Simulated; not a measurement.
# B8Os6Sc2, a composed functional: a self-consistent calculation at fixed positions

Program: an electronic-structure code (development build), plane waves with its own PAW datasets. The cell is a slab in vacuum. It was generated, and needn't be a real material.

## Input

Lengths are in Å, energies in eV and positions fractional. Keys for the starting density, mixing and convergence are left out.

```yaml
crystal:
  lattice:
    - [6.099829, 0.0, 0.0]
    - [0.074436, 10.007815, 0.0]
    - [0.0, 0.0, 19.69923976]
  atoms:
    - { symbol: B, position: [0.710055, 0.750613, 0.45310352] }
    - { symbol: B, position: [0.427584, 0.241121, 0.5457105] }
    - { symbol: Os, position: [0.708223, 0.373234, 0.53103338] }
    - { symbol: Os, position: [0.405743, 0.865692, 0.46297391] }
    - { symbol: Os, position: [0.456038, 0.608535, 0.45823877] }
    - { symbol: Os, position: [0.680886, 0.129432, 0.50953472] }
    - { symbol: B, position: [0.359217, 0.778455, 0.54526109] }
    - { symbol: B, position: [0.725602, 0.255352, 0.43148873] }
    - { symbol: Sc, position: [0.074895, 0.024006, 0.56851127] }
    - { symbol: Sc, position: [0.092389, 0.49898, 0.55792023] }
    - { symbol: B, position: [0.777584, 0.898535, 0.52770295] }
    - { symbol: B, position: [0.321257, 0.381551, 0.46420284] }
    - { symbol: B, position: [0.3509, 0.138042, 0.47778626] }
    - { symbol: B, position: [0.803142, 0.606157, 0.51393818] }
    - { symbol: Os, position: [0.998618, 0.755099, 0.49104037] }
    - { symbol: Os, position: [0.080051, 0.261789, 0.49505486] }
kpoints:
  mp_grid: { grid: [3, 2, 1], shift: [0.0, 0.5, 0.0] }
magnetization:
  spin_polarized: false
scf:
  occupations: { method: fermi_dirac, width: 0.0307 }
  lower_state_search: "off"
hamiltonian:
  pseudopotentials: { kind: paw }
  xc: { exchange: r2scan, correlation: pbe }
efield:
  axis: 3
  dipole_correction: true
basis:
  ecutwfc: 500
```

## Result

- Free energy: -73886.8111 eV per cell, -4617.9257 eV per atom (its zero depends on the PAW datasets)
- Energy extrapolated to zero smearing: -73886.8033 eV per cell
- Valence electrons: 142
- k-points at the start of the run: 3
- Spin: not polarised

Electrons near each atom are the smooth valence density's integral over a sphere (radii in Å: B 1.15, Os 1.40, Sc 1.40). The spheres may overlap, only waves up to 11 Å⁻¹ are summed, and the values aren't ionic charges.

| Atom | Electrons |
|---|---|
| B 1 | 3.26 |
| B 2 | 3.06 |
| Os 3 | 14.88 |
| Os 4 | 14.99 |
| Os 5 | 14.69 |
| Os 6 | 15.26 |
| B 7 | 2.88 |
| B 8 | 2.58 |
| Sc 9 | 9.39 |
| Sc 10 | 9.58 |
| B 11 | 2.65 |
| B 12 | 2.66 |
| B 13 | 2.95 |
| B 14 | 2.97 |
| Os 15 | 15.25 |
| Os 16 | 15.16 |

Long-wave Fourier components of the smooth valence density, as its integral over the cell times exp(-iG·r), in electrons:

| h k l | d, Å | Re | Im |
|---|---|---|---|
| 0 0 1 | 19.699 | -136 | 2.34 |
| 0 1 0 | 10.008 | -2.38 | -3.19 |
| 0 0 2 | 9.850 | 119 | -3.88 |
| 0 1 1 | 8.922 | 9.51 | 3.69 |
| 0 1 -1 | 8.922 | -5.00 | 2.82 |
| 0 1 2 | 7.020 | -15.5 | -3.99 |
| 0 1 -2 | 7.020 | 11.8 | -2.93 |
| 0 0 3 | 6.566 | -96.0 | 4.13 |
| 1 0 0 | 6.100 | 1.71 | 1.29 |
| 1 0 1 | 5.827 | -3.42 | 7.64 |
| 1 0 -1 | 5.827 | 0.20 | -11.2 |
| 0 1 3 | 5.490 | 19.7 | 3.94 |
| 0 1 -3 | 5.490 | -17.2 | 3.80 |
| 1 1 0 | 5.226 | 13.9 | -7.86 |

This state isn't known to be the ground state.
